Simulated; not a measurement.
# Zr2Re4, a composed functional: a self-consistent calculation at fixed positions

Program: an electronic-structure code (development build), plane waves with its own PAW datasets. The cell is a known structure type with other elements put in, at an estimated volume. It was generated, and needn't be a real material.

## Input

Lengths are in Å, energies in eV and positions fractional. Keys for the starting density, mixing and convergence are left out.

```yaml
crystal:
  lattice:
    - [0.0, 3.7001824, 3.7001824]
    - [3.7001824, 0.0, 3.7001824]
    - [3.7001824, 3.7001824, 0.0]
  atoms:
    - { symbol: Zr, position: [0.0, 0.0, 0.0] }
    - { symbol: Zr, position: [0.25, 0.25, 0.25] }
    - { symbol: Re, position: [0.625, 0.625, 0.625] }
    - { symbol: Re, position: [0.125, 0.625, 0.625] }
    - { symbol: Re, position: [0.625, 0.625, 0.125] }
    - { symbol: Re, position: [0.625, 0.125, 0.625] }
kpoints:
  mp_grid: { grid: [4, 4, 4], shift: [0.0, 0.0, 0.0] }
magnetization:
  spin_polarized: false
scf:
  occupations: { method: fermi_dirac }
  lower_state_search: "off"
hamiltonian:
  pseudopotentials: { kind: paw }
  xc: { exchange: r2scan, correlation: pbesol }
basis:
  ecutwfc: 500
```

## Result

- Free energy: -51979.6882 eV per cell, -8663.2814 eV per atom (its zero depends on the PAW datasets)
- Energy extrapolated to zero smearing: -51979.6158 eV per cell
- Valence electrons: 84
- k-points at the start of the run: 8
- Spin: not polarised

Electrons near each atom are the smooth valence density's integral over a sphere (radii in Å: Zr 1.40, Re 1.40). The spheres may overlap, only waves up to 11 Å⁻¹ are summed, and the values aren't ionic charges.

| Atom | Electrons |
|---|---|
| Zr 1 | 10.05 |
| Zr 2 | 10.05 |
| Re 3 | 14.02 |
| Re 4 | 14.02 |
| Re 5 | 14.02 |
| Re 6 | 14.02 |

Long-wave Fourier components of the smooth valence density, as its integral over the cell times exp(-iG·r), in electrons:

| h k l | d, Å | Re | Im |
|---|---|---|---|
| 0 1 0 | 4.273 | -7.36 | 7.36 |
| 1 0 0 | 4.273 | -7.36 | 7.36 |
| 1 1 1 | 4.273 | -7.36 | -7.36 |
| 0 0 1 | 4.273 | -7.36 | 7.36 |
| 1 1 2 | 2.616 | 9.80 | 0.00 |
| 1 2 1 | 2.616 | 9.80 | 0.00 |
| 1 -1 0 | 2.616 | 9.80 | 0.00 |
| 2 1 1 | 2.616 | 9.80 | 0.00 |
| 0 1 -1 | 2.616 | 9.80 | 0.00 |
| 1 0 -1 | 2.616 | 9.80 | 0.00 |
| 0 1 2 | 2.231 | 11.6 | 11.6 |
| 0 2 1 | 2.231 | 11.6 | 11.6 |
| 1 0 2 | 2.231 | 11.6 | 11.6 |
| 1 2 2 | 2.231 | 11.6 | -11.6 |

This state isn't known to be the ground state.
